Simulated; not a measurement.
# TlSe2TaCo, a composed functional: a self-consistent calculation at fixed positions

Program: an electronic-structure code (development build), plane waves with its own PAW datasets. The cell is a crystal's, with a point defect. It was generated, and needn't be a real material.

## Input

Lengths are in Å, energies in eV and positions fractional. Keys for the starting density, mixing and convergence are left out.

```yaml
crystal:
  lattice:
    - [-0.115796, 3.951672, 0.000538]
    - [3.758361, -0.115796, -0.067465]
    - [1.939612, 1.916994, -6.837157]
  atoms:
    - { symbol: Tl, position: [0.959111, 0.967447, 0.020357] }
    - { symbol: Se, position: [0.302333, 0.325971, 0.291124] }
    - { symbol: Se, position: [0.499729, 0.608541, 0.680502] }
    - { symbol: Ta, position: [0.674091, 0.209779, 0.522738] }
    - { symbol: Co, position: [0.204169, 0.74597, 0.51968], spin: 3.0 }
kpoints:
  mp_grid: { grid: [5, 5, 3], shift: [0, 0, 0] }
magnetization:
  spin_polarized: true
scf:
  occupations: { method: fermi_dirac }
hamiltonian:
  pseudopotentials: { kind: paw }
  xc:
    exchange: pbe
    correlation: pbe
    exx: [{ coeff: 0.175, omega: 1.062 }, { coeff: 0.124 }]
basis:
  ecutwfc: 420
```

## Result

- Free energy: -37438.4090 eV per cell, -7487.6818 eV per atom (its zero depends on the PAW datasets)
- Energy extrapolated to zero smearing: -37438.3832 eV per cell
- Valence electrons: 75
- k-points at the start of the run: 38
- Spin: collinear
- Total spin moment of the cell: about 0.0 μB

Electrons near each atom are the smooth valence density's integral over a sphere (radii in Å: Tl 1.40, Se 1.40, Ta 1.40, Co 1.39). The spheres may overlap, only waves up to 11 Å⁻¹ are summed, and the values aren't ionic charges. The spin moments are the program's own, from other spheres that don't overlap.

| Atom | Electrons | Spin moment, μB |
|---|---|---|
| Tl 1 | 11.18 | 0.00 |
| Se 2 | 15.33 | 0.00 |
| Se 3 | 16.64 | 0.00 |
| Ta 4 | 11.90 | 0.00 |
| Co 5 | 17.92 | -0.01 |

Long-wave Fourier components of the smooth valence density, as its integral over the cell times exp(-iG·r), in electrons:

| h k l | d, Å | Re | Im |
|---|---|---|---|
| 0 0 1 | 6.801 | -25.7 | 1.26 |
| 1 0 1 | 3.791 | 3.87 | 2.79 |
| 1 0 0 | 3.789 | -8.02 | -15.7 |
| 0 1 1 | 3.650 | -5.98 | -8.83 |
| 0 1 0 | 3.584 | -5.26 | 4.70 |
| 0 0 2 | 3.400 | 10.1 | -10.7 |
| 1 0 2 | 2.978 | 21.1 | 9.27 |
| 1 0 -1 | 2.975 | 20.5 | 17.9 |
| 0 1 2 | 2.942 | 28.9 | 13.4 |
| 0 1 -1 | 2.841 | 25.3 | -2.15 |
| 1 -1 0 | 2.804 | 7.05 | 3.92 |
| 1 1 1 | 2.641 | 0.50 | 11.2 |
| 1 -1 -1 | 2.616 | 20.3 | 6.95 |
| 1 -1 1 | 2.570 | 12.8 | -3.85 |

A later search on this cell and these settings reached a state 2.0 meV per atom lower, so the state above isn't the ground state.
